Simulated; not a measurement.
# Cs2Cu4Br6, PBEsol: a self-consistent calculation at fixed positions

Program: an electronic-structure code (development build), plane waves with its own PAW datasets. The cell is a slab in vacuum. It was generated, and needn't be a real material.

## Input

Lengths are in Å, energies in eV and positions fractional. Keys for the starting density, mixing and convergence are left out.

```yaml
crystal:
  lattice:
    - [5.566786, 0.0, 0.0]
    - [-0.044127, 7.687322, 0.0]
    - [0.0, 0.0, 22.10602349]
  atoms:
    - { symbol: Cs, position: [0.749084, 0.663872, 0.3588436] }
    - { symbol: Cs, position: [0.255924, 0.223449, 0.47826738] }
    - { symbol: Cu, position: [0.008827, 0.714926, 0.53286544] }
    - { symbol: Cu, position: [0.490604, 0.9498, 0.63721866] }
    - { symbol: Cu, position: [0.002094, 0.950904, 0.63845863] }
    - { symbol: Cu, position: [0.497789, 0.71396, 0.53341038] }
    - { symbol: Br, position: [0.747898, 0.977878, 0.54665985] }
    - { symbol: Br, position: [0.248595, 0.684196, 0.62393148] }
    - { symbol: Br, position: [0.746818, 0.463735, 0.52895156] }
    - { symbol: Br, position: [0.253677, 0.197227, 0.6411564] }
    - { symbol: Br, position: [0.243551, 0.754706, 0.44975724] }
    - { symbol: Br, position: [0.744949, 0.126473, 0.38549109] }
kpoints:
  mp_grid: { grid: [3, 3, 1], shift: [0.0, 0.5, 0.0] }
magnetization:
  spin_polarized: false
scf:
  occupations: { method: fermi_dirac }
hamiltonian:
  pseudopotentials: { kind: paw }
  xc: pbesol
basis:
  ecutwfc: 420
```

## Result

- Free energy: -53952.6580 eV per cell, -4496.0548 eV per atom (its zero depends on the PAW datasets)
- Energy extrapolated to zero smearing: -53952.6571 eV per cell
- Valence electrons: 136
- k-points at the start of the run: 5
- Spin: not polarised

Electrons near each atom are the smooth valence density's integral over a sphere (radii in Å: Cs 1.40, Cu 1.40, Br 1.40). The spheres may overlap, only waves up to 11 Å⁻¹ are summed, and the values aren't ionic charges.

| Atom | Electrons |
|---|---|
| Cs 1 | 6.67 |
| Cs 2 | 6.70 |
| Cu 3 | 18.71 |
| Cu 4 | 18.48 |
| Cu 5 | 18.42 |
| Cu 6 | 18.68 |
| Br 7 | 6.18 |
| Br 8 | 6.19 |
| Br 9 | 6.14 |
| Br 10 | 6.13 |
| Br 11 | 6.23 |
| Br 12 | 6.05 |

Long-wave Fourier components of the smooth valence density, as its integral over the cell times exp(-iG·r), in electrons:

| h k l | d, Å | Re | Im |
|---|---|---|---|
| 0 0 1 | 22.106 | -110 | 35.4 |
| 0 0 2 | 11.053 | 50.9 | -49.9 |
| 0 1 0 | 7.687 | 28.2 | 46.0 |
| 0 0 3 | 7.369 | 1.74 | 38.2 |
| 0 1 1 | 7.261 | -28.5 | -16.0 |
| 0 1 -1 | 7.261 | -3.70 | -64.9 |
| 0 1 2 | 6.311 | 10.4 | -2.27 |
| 0 1 -2 | 6.311 | -32.7 | 56.6 |
| 1 0 0 | 5.567 | -0.49 | -2.27 |
| 0 0 4 | 5.527 | -18.0 | -13.8 |
| 1 0 1 | 5.398 | 13.0 | 1.94 |
| 1 0 -1 | 5.398 | -12.0 | 1.85 |
| 0 1 3 | 5.319 | 8.84 | -3.26 |
| 0 1 -3 | 5.319 | 59.0 | -25.0 |

This state isn't known to be the ground state.
